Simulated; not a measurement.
# Eu2Re2O12Ba4, a composed functional +U: a self-consistent calculation at fixed positions

Program: an electronic-structure code (development build), plane waves with its own PAW datasets. The cell is a slab in vacuum. It was generated, and needn't be a real material.

## Input

Lengths are in Å, energies in eV and positions fractional. Keys for the starting density, mixing and convergence are left out.

```yaml
crystal:
  lattice:
    - [5.946467, 0.0, 0.0]
    - [-2.59228, 12.632508, 0.0]
    - [0.0, 0.0, 20.41194169]
  atoms:
    - { symbol: Eu, position: [0.720367, 0.814827, 0.4886787], spin: 7.0 }
    - { symbol: Eu, position: [0.403893, 0.176624, 0.5835771], spin: 7.0 }
    - { symbol: Re, position: [0.881628, 0.140729, 0.44299333], spin: 2.0 }
    - { symbol: Re, position: [0.558331, 0.496753, 0.53561122], spin: 2.0 }
    - { symbol: O, position: [0.796608, 0.474994, 0.46622834] }
    - { symbol: O, position: [0.480216, 0.835209, 0.55477916] }
    - { symbol: O, position: [0.96296, 0.297542, 0.4164229] }
    - { symbol: O, position: [0.644623, 0.66101, 0.50923127] }
    - { symbol: O, position: [0.956615, 0.796245, 0.42118722] }
    - { symbol: O, position: [0.640508, 0.156854, 0.51477381] }
    - { symbol: O, position: [0.803697, 0.977698, 0.4671021] }
    - { symbol: O, position: [0.485875, 0.337443, 0.5547081] }
    - { symbol: O, position: [0.453534, 0.796919, 0.42138294] }
    - { symbol: O, position: [0.137217, 0.153451, 0.51050695] }
    - { symbol: O, position: [0.282452, 0.476057, 0.47031054] }
    - { symbol: O, position: [0.976787, 0.837442, 0.55519274] }
    - { symbol: Ba, position: [0.462863, 0.30103, 0.41865041] }
    - { symbol: Ba, position: [0.133828, 0.658124, 0.51166905] }
    - { symbol: Ba, position: [0.294003, 0.976077, 0.46779877] }
    - { symbol: Ba, position: [0.974173, 0.338768, 0.55717676] }
kpoints:
  mp_grid: { grid: [3, 2, 1], shift: [0.0, 0.5, 0.0] }
magnetization:
  spin_polarized: true
scf:
  occupations: { method: fermi_dirac }
  lower_state_search: full
hamiltonian:
  pseudopotentials: { kind: paw }
  xc:
    exchange: { pbe: { weight: 1.0, kappa: 0.625, mu: 0.1255 } }
    correlation: pbe
  hubbard:
    projectors: atomic
    sites: [{ species: Eu, l: f, u: 3.94, j: 0.5 }]
efield:
  axis: 3
  dipole_correction: true
  amplitude: -0.062
basis:
  ecutwfc: 420
```

## Result

- Free energy: -68864.5959 eV per cell, -3443.2298 eV per atom (its zero depends on the PAW datasets)
- Energy extrapolated to zero smearing: -68864.3849 eV per cell
- Valence electrons: 176
- k-points at the start of the run: 3
- Spin: collinear
- Total spin moment of the cell: about 10.2 μB

Electrons near each atom are the smooth valence density's integral over a sphere (radii in Å: Eu 1.40, Re 1.40, O 0.95, Ba 1.40). The spheres may overlap, only waves up to 11 Å⁻¹ are summed, and the values aren't ionic charges. The spin moments are the program's own, from other spheres that don't overlap.

| Atom | Electrons | Spin moment, μB |
|---|---|---|
| Eu 1 | 15.84 | -5.28 |
| Eu 2 | 15.34 | 6.31 |
| Re 3 | 13.46 | 1.20 |
| Re 4 | 13.45 | 1.14 |
| O 5 | 5.46 | 0.10 |
| O 6 | 5.48 | 0.58 |
| O 7 | 5.47 | -0.01 |
| O 8 | 5.61 | 0.11 |
| O 9 | 5.46 | 0.64 |
| O 10 | 5.66 | 0.06 |
| O 11 | 5.57 | 0.14 |
| O 12 | 5.66 | 0.02 |
| O 13 | 5.43 | 0.70 |
| O 14 | 5.64 | 0.08 |
| O 15 | 5.46 | 0.11 |
| O 16 | 5.49 | 0.55 |
| Ba 17 | 7.32 | 0.02 |
| Ba 18 | 7.33 | 0.00 |
| Ba 19 | 7.34 | 0.01 |
| Ba 20 | 7.35 | 0.03 |

Long-wave Fourier components of the smooth valence density, as the integral over the cell of the density times exp(-iG·r), in electrons:

| h k l | d, Å | Re | Im |
|---|---|---|---|
| 0 0 1 | 20.412 | -164 | -2.31 |
| 0 1 0 | 12.633 | 7.19 | -12.8 |
| 0 1 1 | 10.742 | -2.38 | 5.70 |
| 0 1 -1 | 10.742 | -9.98 | 13.2 |
| 0 0 2 | 10.206 | 133 | 3.73 |
| 0 1 2 | 7.939 | -2.96 | 6.36 |
| 0 1 -2 | 7.939 | 9.87 | -8.31 |
| 0 0 3 | 6.804 | -89.9 | -3.73 |
| 0 2 0 | 6.316 | -26.3 | 7.92 |
| 0 2 1 | 6.034 | 26.4 | -6.38 |
| 0 2 -1 | 6.034 | 18.1 | -7.47 |
| 0 1 3 | 5.990 | 7.21 | -19.8 |
| 0 1 -3 | 5.990 | -6.96 | 1.10 |
| 1 0 0 | 5.825 | -14.9 | 16.8 |

This state isn't known to be the ground state.
